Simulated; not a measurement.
# OC, BLYP: a self-consistent calculation at fixed positions

Program: an electronic-structure code (development build), plane waves with its own PAW datasets. The system is an isolated atom, molecule or cluster in a periodic box.

## Input

Lengths are in Å, energies in eV and positions fractional. Keys for the starting density, mixing and convergence are left out.

```yaml
crystal:
  lattice:
    - [9.823613, 0.0, 0.0]
    - [0.0, 10.00721, 0.0]
    - [0.0, 0.0, 10.044195]
  atoms:
    - { symbol: O, position: [0.519343196, 0.526648982, 0.447585388] }
    - { symbol: C, position: [0.480656804, 0.473351018, 0.552414612], spin: 2.0 }
kpoints:
  mp_grid: { grid: [1, 1, 1], shift: [0.0, 0.0, 0.0] }
magnetization:
  spin_polarized: true
scf:
  occupations: { method: gaussian, width: 0.0431 }
hamiltonian:
  pseudopotentials: { kind: paw }
  xc: blyp
basis:
  ecutwfc: 420
```

## Result

- Free energy: -819.2907 eV per cell, -409.6454 eV per atom (its zero depends on the PAW datasets)
- Energy extrapolated to zero smearing: -819.2907 eV per cell
- Valence electrons: 10
- k-points at the start of the run: 1
- Spin: collinear, with every site's spin moment under 0.01 μB

Electrons near each atom are the smooth valence density's integral over a sphere (radii in Å: O 0.95, C 1.06). The spheres may overlap, only waves up to 11 Å⁻¹ are summed, and the values aren't ionic charges.

| Atom | Electrons |
|---|---|
| O 1 | 5.77 |
| C 2 | 4.14 |

Long-wave Fourier components of the smooth valence density, as its integral over the cell times exp(-iG·r), in electrons:

| h k l | d, Å | Re | Im |
|---|---|---|---|
| 0 0 1 | 10.044 | -9.03 | -0.68 |
| 0 1 0 | 10.007 | -9.44 | 0.35 |
| 1 0 0 | 9.824 | -9.49 | 0.25 |
| 0 1 1 | 7.089 | 9.06 | 0.34 |
| 0 1 -1 | 7.089 | 7.98 | -1.03 |
| 1 0 1 | 7.023 | 8.96 | 0.43 |
| 1 0 -1 | 7.023 | 8.18 | -0.93 |
| 1 1 0 | 7.010 | 8.76 | -0.60 |
| 1 -1 0 | 7.010 | 9.17 | 0.10 |
| 1 1 1 | 5.749 | -8.81 | -0.08 |
| 1 1 -1 | 5.749 | -7.04 | 1.27 |
| 1 -1 1 | 5.749 | -8.15 | -0.78 |
| 1 -1 -1 | 5.749 | -8.43 | 0.59 |
| 0 0 2 | 5.022 | 6.57 | 1.35 |

This state isn't known to be the ground state.
